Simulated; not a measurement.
# Sm4Cl4O8H8, PBE +U: a self-consistent calculation at fixed positions

Program: an electronic-structure code (development build), plane waves with its own PAW datasets. The cell is a slab in vacuum. It was generated, and needn't be a real material.

## Input

Lengths are in Å, energies in eV and positions fractional. Keys for the starting density, mixing and convergence are left out.

```yaml
crystal:
  lattice:
    - [6.698316, 0.0, 0.0]
    - [0.124358, -3.658236, 0.0]
    - [0.0, 0.0, 28.31889647]
  atoms:
    - { symbol: Sm, position: [0.931127, 0.293741, 0.43551923], spin: 5.0 }
    - { symbol: Sm, position: [0.676606, 0.342619, 0.64932393], spin: -5.0 }
    - { symbol: Sm, position: [0.858563, 0.741801, 0.31396287], spin: -5.0 }
    - { symbol: Sm, position: [0.601865, 0.818691, 0.52871813], spin: 5.0 }
    - { symbol: Cl, position: [0.256027, 0.806075, 0.42584322] }
    - { symbol: Cl, position: [0.012645, 0.851765, 0.63659052] }
    - { symbol: Cl, position: [0.533736, 0.285378, 0.32716114] }
    - { symbol: Cl, position: [0.276189, 0.342721, 0.53858262] }
    - { symbol: O, position: [0.784916, 0.771833, 0.39702361] }
    - { symbol: O, position: [0.524799, 0.858521, 0.60978349] }
    - { symbol: O, position: [0.012673, 0.264453, 0.3536211] }
    - { symbol: O, position: [0.76059, 0.310431, 0.5660729] }
    - { symbol: H, position: [0.633917, 0.787257, 0.40633896] }
    - { symbol: H, position: [0.380822, 0.874722, 0.61575058] }
    - { symbol: H, position: [0.161143, 0.28103, 0.35223105] }
    - { symbol: H, position: [0.908664, 0.329934, 0.55931745] }
    - { symbol: O, position: [0.920881, 0.809746, 0.48977214] }
    - { symbol: O, position: [0.648232, 0.87274, 0.69984706] }
    - { symbol: O, position: [0.628084, 0.305395, 0.47063125] }
    - { symbol: O, position: [0.371839, 0.374654, 0.68679469] }
    - { symbol: H, position: [0.282008, 0.776637, 0.30015294] }
    - { symbol: H, position: [0.043138, 0.800892, 0.51185805] }
    - { symbol: H, position: [0.515393, 0.31921, 0.45066032] }
    - { symbol: H, position: [0.249094, 0.376107, 0.66207183] }
kpoints:
  mp_grid: { grid: [3, 5, 1], shift: [0.5, 0.0, 0.0] }
magnetization:
  spin_polarized: true
scf:
  occupations: { method: fermi_dirac }
hamiltonian:
  pseudopotentials: { kind: paw }
  xc: pbe
  hubbard:
    sites: [{ species: Sm, l: f, u_eff: 6.59 }]
    projectors: all-electron-ortho-atomic
efield:
  axis: 3
  dipole_correction: true
  amplitude: -0.053
basis:
  ecutwfc: 420
```

## Result

- Free energy: -41975.2839 eV per cell, -1748.9702 eV per atom (its zero depends on the PAW datasets)
- Energy extrapolated to zero smearing: -41975.2257 eV per cell
- Valence electrons: 148
- k-points at the start of the run: 8
- Spin: collinear
- Total spin moment of the cell: about 1.9 μB

Electrons near each atom are the smooth valence density's integral over a sphere (radii in Å: Sm 1.40, Cl 1.28, O 0.95, H 0.66). The spheres may overlap, only waves up to 11 Å⁻¹ are summed, and the values aren't ionic charges. The spin moments are the program's own, from other spheres that don't overlap.

| Atom | Electrons | Spin moment, μB |
|---|---|---|
| Sm 1 | 13.69 | 4.85 |
| Sm 2 | 13.68 | -4.85 |
| Sm 3 | 13.87 | -5.54 |
| Sm 4 | 13.59 | 4.88 |
| Cl 5 | 6.27 | 0.00 |
| Cl 6 | 6.20 | 0.10 |
| Cl 7 | 6.21 | 0.12 |
| Cl 8 | 6.26 | 0.00 |
| O 9 | 5.84 | 0.00 |
| O 10 | 5.89 | 0.02 |
| O 11 | 5.86 | 0.02 |
| O 12 | 5.86 | -0.01 |
| H 13 | 0.87 | 0.00 |
| H 14 | 1.02 | 0.00 |
| H 15 | 0.97 | 0.00 |
| H 16 | 0.93 | 0.00 |
| O 17 | 5.85 | -0.01 |
| O 18 | 5.36 | 1.02 |
| O 19 | 5.93 | -0.01 |
| O 20 | 5.54 | 0.28 |
| H 21 | 0.47 | 0.64 |
| H 22 | 0.90 | 0.00 |
| H 23 | 1.12 | 0.00 |
| H 24 | 0.81 | 0.00 |

Long-wave Fourier components of the smooth valence density, as its integral over the cell times exp(-iG·r), in electrons:

| h k l | d, Å | Re | Im |
|---|---|---|---|
| 0 0 1 | 28.319 | -107 | -0.56 |
| 0 0 2 | 14.159 | 24.0 | 0.23 |
| 0 0 3 | 9.440 | 25.4 | -0.53 |
| 0 0 4 | 7.080 | -14.1 | 3.49 |
| 1 0 0 | 6.694 | -2.09 | 42.1 |
| 1 0 1 | 6.515 | 1.93 | -53.8 |
| 1 0 -1 | 6.515 | -0.75 | -4.79 |
| 1 0 2 | 6.052 | 1.83 | 32.9 |
| 1 0 -2 | 6.052 | 0.29 | -24.7 |
| 0 0 5 | 5.664 | -18.5 | -7.66 |
| 1 0 3 | 5.461 | -2.95 | -5.70 |
| 1 0 -3 | 5.461 | 5.48 | 24.7 |
| 1 0 4 | 4.864 | -2.93 | -0.37 |
| 1 0 -4 | 4.864 | -9.96 | -6.88 |

This state isn't known to be the ground state. An open f shell has many self-consistent states, and a run often ends in a higher one.
